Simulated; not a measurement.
# Sn4GaHf3, PBE: a self-consistent calculation at fixed positions

Program: an electronic-structure code (development build), plane waves with its own PAW datasets. The cell is a crystal's, with a point defect. It was generated, and needn't be a real material.

## Input

Lengths are in Å, energies in eV and positions fractional. Keys for the starting density, mixing and convergence are left out.

```yaml
crystal:
  lattice:
    - [5.809855, -0.284603, 0.10006]
    - [-0.284603, 5.403215, -0.069839]
    - [0.10006, -0.069839, 5.671029]
  atoms:
    - { symbol: Sn, position: [0.832368, 0.852363, 0.879469] }
    - { symbol: Sn, position: [0.654256, 0.164034, 0.342733] }
    - { symbol: Sn, position: [0.3724, 0.640344, 0.187064] }
    - { symbol: Sn, position: [0.159546, 0.364143, 0.661287] }
    - { symbol: Ga, position: [0.127702, 0.131897, 0.138215] }
    - { symbol: Hf, position: [0.360389, 0.854415, 0.649806] }
    - { symbol: Hf, position: [0.648162, 0.314947, 0.841108] }
    - { symbol: Hf, position: [0.841701, 0.653518, 0.340851] }
kpoints:
  mp_grid: { grid: [3, 4, 3], shift: [0.5, 0.0, 0.5] }
magnetization:
  spin_polarized: false
scf:
  occupations: { method: fermi_dirac, width: 0.0109 }
  lower_state_search: "off"
hamiltonian:
  pseudopotentials: { kind: paw }
  xc: pbe
basis:
  ecutwfc: 420
```

## Result

- Free energy: -75044.0057 eV per cell, -9380.5007 eV per atom (its zero depends on the PAW datasets)
- Energy extrapolated to zero smearing: -75044.0043 eV per cell
- Valence electrons: 147
- k-points at the start of the run: 19
- Spin: not polarised

Electrons near each atom are the smooth valence density's integral over a sphere (radii in Å: Sn 1.40, Ga 1.40, Hf 1.40). The spheres may overlap, only waves up to 11 Å⁻¹ are summed, and the values aren't ionic charges.

| Atom | Electrons |
|---|---|
| Sn 1 | 12.49 |
| Sn 2 | 12.48 |
| Sn 3 | 12.37 |
| Sn 4 | 12.34 |
| Ga 5 | 11.93 |
| Hf 6 | 24.00 |
| Hf 7 | 23.96 |
| Hf 8 | 23.96 |

Long-wave Fourier components of the smooth valence density, as its integral over the cell times exp(-iG·r), in electrons:

| h k l | d, Å | Re | Im |
|---|---|---|---|
| 1 0 0 | 5.784 | -10.6 | 13.3 |
| 0 0 1 | 5.667 | -5.62 | 7.09 |
| 0 1 0 | 5.382 | -2.42 | 6.86 |
| 1 -1 0 | 4.154 | -10.9 | -15.3 |
| 1 0 1 | 4.117 | 10.1 | -8.83 |
| 1 0 -1 | 3.983 | -7.95 | 23.8 |
| 0 1 -1 | 3.947 | -9.97 | -23.6 |
| 0 1 1 | 3.859 | 13.2 | -8.17 |
| 1 1 0 | 3.756 | 3.46 | -7.12 |
| 1 -1 1 | 3.418 | 16.5 | -19.3 |
| 1 -1 -1 | 3.287 | 19.4 | 19.6 |
| 1 1 1 | 3.139 | 21.9 | 20.3 |
| 1 1 -1 | 3.123 | 17.1 | -5.65 |
| 2 0 0 | 2.892 | -25.6 | 7.08 |

This state isn't known to be the ground state.
